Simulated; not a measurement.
# PrO3Co, a composed functional: a self-consistent calculation at fixed positions

Program: an electronic-structure code (development build), plane waves with its own PAW datasets. The cell is a slab in vacuum. It was generated, and needn't be a real material.

## Input

Lengths are in Å, energies in eV and positions fractional. Keys for the starting density, mixing and convergence are left out.

```yaml
crystal:
  lattice:
    - [3.750014, 0.0, 0.0]
    - [0.181354, 3.725583, 0.0]
    - [0.0, 0.0, 18.93277798]
  atoms:
    - { symbol: Pr, position: [0.009728, 0.985752, 0.44895683], spin: 2.0 }
    - { symbol: O, position: [0.50938, 0.482937, 0.45038456] }
    - { symbol: O, position: [0.030098, 0.464998, 0.55104317] }
    - { symbol: O, position: [0.514251, 0.958241, 0.55079964] }
    - { symbol: Co, position: [0.502269, 0.48459, 0.55072245], spin: -3.0 }
kpoints:
  mp_grid: { grid: [5, 5, 1], shift: [0.5, 0.0, 0.0] }
magnetization:
  spin_polarized: true
scf:
  occupations: { method: fermi_dirac }
hamiltonian:
  pseudopotentials: { kind: paw }
  xc: { exchange: rpw86, correlation: pbe }
efield:
  axis: 3
  dipole_correction: true
basis:
  ecutwfc: 420
```

## Result

- Free energy: -13866.2207 eV per cell, -2773.2441 eV per atom (its zero depends on the PAW datasets)
- Energy extrapolated to zero smearing: -13866.1053 eV per cell
- Valence electrons: 48
- k-points at the start of the run: 13
- Spin: collinear
- Total spin moment of the cell: about -0.4 μB

Electrons near each atom are the smooth valence density's integral over a sphere (radii in Å: Pr 1.40, O 0.95, Co 1.39). The spheres may overlap, only waves up to 11 Å⁻¹ are summed, and the values aren't ionic charges. The spin moments are the program's own, from other spheres that don't overlap.

| Atom | Electrons | Spin moment, μB |
|---|---|---|
| Pr 1 | 10.33 | 2.06 |
| O 2 | 5.64 | -0.11 |
| O 3 | 5.65 | -0.19 |
| O 4 | 5.66 | -0.20 |
| Co 5 | 17.78 | -1.79 |

Long-wave Fourier components of the smooth valence density, as its integral over the cell times exp(-iG·r), in electrons:

| h k l | d, Å | Re | Im |
|---|---|---|---|
| 0 0 1 | 18.933 | -45.0 | 3.28 |
| 0 0 2 | 9.466 | 36.7 | -6.38 |
| 0 0 3 | 6.311 | -24.8 | 8.95 |
| 0 0 4 | 4.733 | 11.6 | -10.6 |
| 0 0 5 | 3.787 | 0.82 | 11.1 |
| 1 0 0 | 3.746 | -11.5 | -0.45 |
| 0 1 0 | 3.726 | -11.4 | -0.99 |
| 1 0 1 | 3.674 | 11.0 | -4.40 |
| 1 0 -1 | 3.674 | 10.8 | 5.24 |
| 0 1 1 | 3.655 | 11.2 | -3.86 |
| 0 1 -1 | 3.655 | 10.4 | 5.74 |
| 1 0 2 | 3.483 | -9.34 | 8.56 |
| 1 0 -2 | 3.483 | -9.13 | -9.23 |
| 0 1 2 | 3.467 | -9.83 | 8.05 |

This state isn't known to be the ground state. An open f shell has many self-consistent states, and a run often ends in a higher one.
